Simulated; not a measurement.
# Pd6Y2, PBE: a self-consistent calculation at fixed positions

Program: an electronic-structure code (development build), plane waves with its own PAW datasets. The cell is strained, with displaced atoms. It was generated, and needn't be a real material.

## Input

Lengths are in Å, energies in eV and positions fractional. Keys for the starting density, mixing and convergence are left out.

```yaml
crystal:
  lattice:
    - [8.188762, -0.052468, -0.011728]
    - [-0.026234, 4.091807, 0.230216]
    - [-0.005864, 0.230216, 4.116882]
  atoms:
    - { symbol: Pd, position: [0.992414, 0.520704, 0.509078], spin: 1, spin_axis: [-0.65235, -0.74817, 0.12113] }
    - { symbol: Pd, position: [0.494743, 0.487376, 0.511334], spin: 1, spin_axis: [-0.17675, 0.69731, -0.69463] }
    - { symbol: Pd, position: [0.253882, 0.993168, 0.494403], spin: 1, spin_axis: [-0.76977, -0.40228, -0.49561] }
    - { symbol: Pd, position: [0.753066, 0.993687, 0.504195], spin: 1, spin_axis: [-0.28312, -0.89091, -0.35513] }
    - { symbol: Pd, position: [0.249684, 0.513657, 0.976398], spin: 1, spin_axis: [0.1826, -0.27115, 0.94506] }
    - { symbol: Pd, position: [0.743656, 0.502271, 0.983568], spin: 1, spin_axis: [0.88091, -0.41136, -0.23405] }
    - { symbol: "Y", position: [0.008961, 0.982957, 0.015985] }
    - { symbol: "Y", position: [0.50512, 0.996461, 0.001553] }
kpoints:
  mp_grid: { grid: [3, 5, 5], shift: [0.5, 0.5, 0.5] }
magnetization:
  noncollinear: true
  spin_orbit: false
scf:
  occupations: { method: fermi_dirac }
hamiltonian:
  pseudopotentials: { kind: paw }
  xc: pbe
basis:
  ecutwfc: 420
```

## Result

- Free energy: -49540.6793 eV per cell, -6192.5849 eV per atom (its zero depends on the PAW datasets)
- Energy extrapolated to zero smearing: -49540.6302 eV per cell
- Valence electrons: 130
- k-points at the start of the run: 75
- Spin: spinor wavefunctions, with every site's spin moment under 0.01 μB

Electrons near each atom are the smooth valence density's integral over a sphere (radii in Å: Pd 1.40, Y 1.40). The spheres may overlap, only waves up to 11 Å⁻¹ are summed, and the values aren't ionic charges.

| Atom | Electrons |
|---|---|
| Pd 1 | 17.37 |
| Pd 2 | 17.38 |
| Pd 3 | 17.38 |
| Pd 4 | 17.37 |
| Pd 5 | 17.39 |
| Pd 6 | 17.37 |
| Y 7 | 9.09 |
| Y 8 | 9.09 |

Long-wave Fourier components of the smooth valence density, as its integral over the cell times exp(-iG·r), in electrons:

| h k l | d, Å | Re | Im |
|---|---|---|---|
| 1 0 0 | 8.188 | -0.75 | 0.00 |
| 0 0 1 | 4.097 | -14.4 | 4.44 |
| 2 0 0 | 4.094 | -14.2 | 1.05 |
| 0 1 0 | 4.072 | -14.0 | 4.21 |
| 1 0 -1 | 3.667 | -0.22 | 0.53 |
| 1 -1 0 | 3.665 | -0.45 | -3.73 |
| 1 0 1 | 3.662 | -0.76 | -1.11 |
| 1 1 0 | 3.628 | 1.38 | 2.96 |
| 0 1 1 | 3.065 | -13.0 | -4.87 |
| 2 -1 0 | 2.906 | -12.5 | 0.08 |
| 2 0 -1 | 2.899 | -12.3 | -2.82 |
| 2 0 1 | 2.894 | -12.4 | -6.48 |
| 1 -1 -1 | 2.881 | 0.60 | 2.19 |
| 2 1 0 | 2.869 | -12.5 | -1.59 |

This state isn't known to be the ground state.
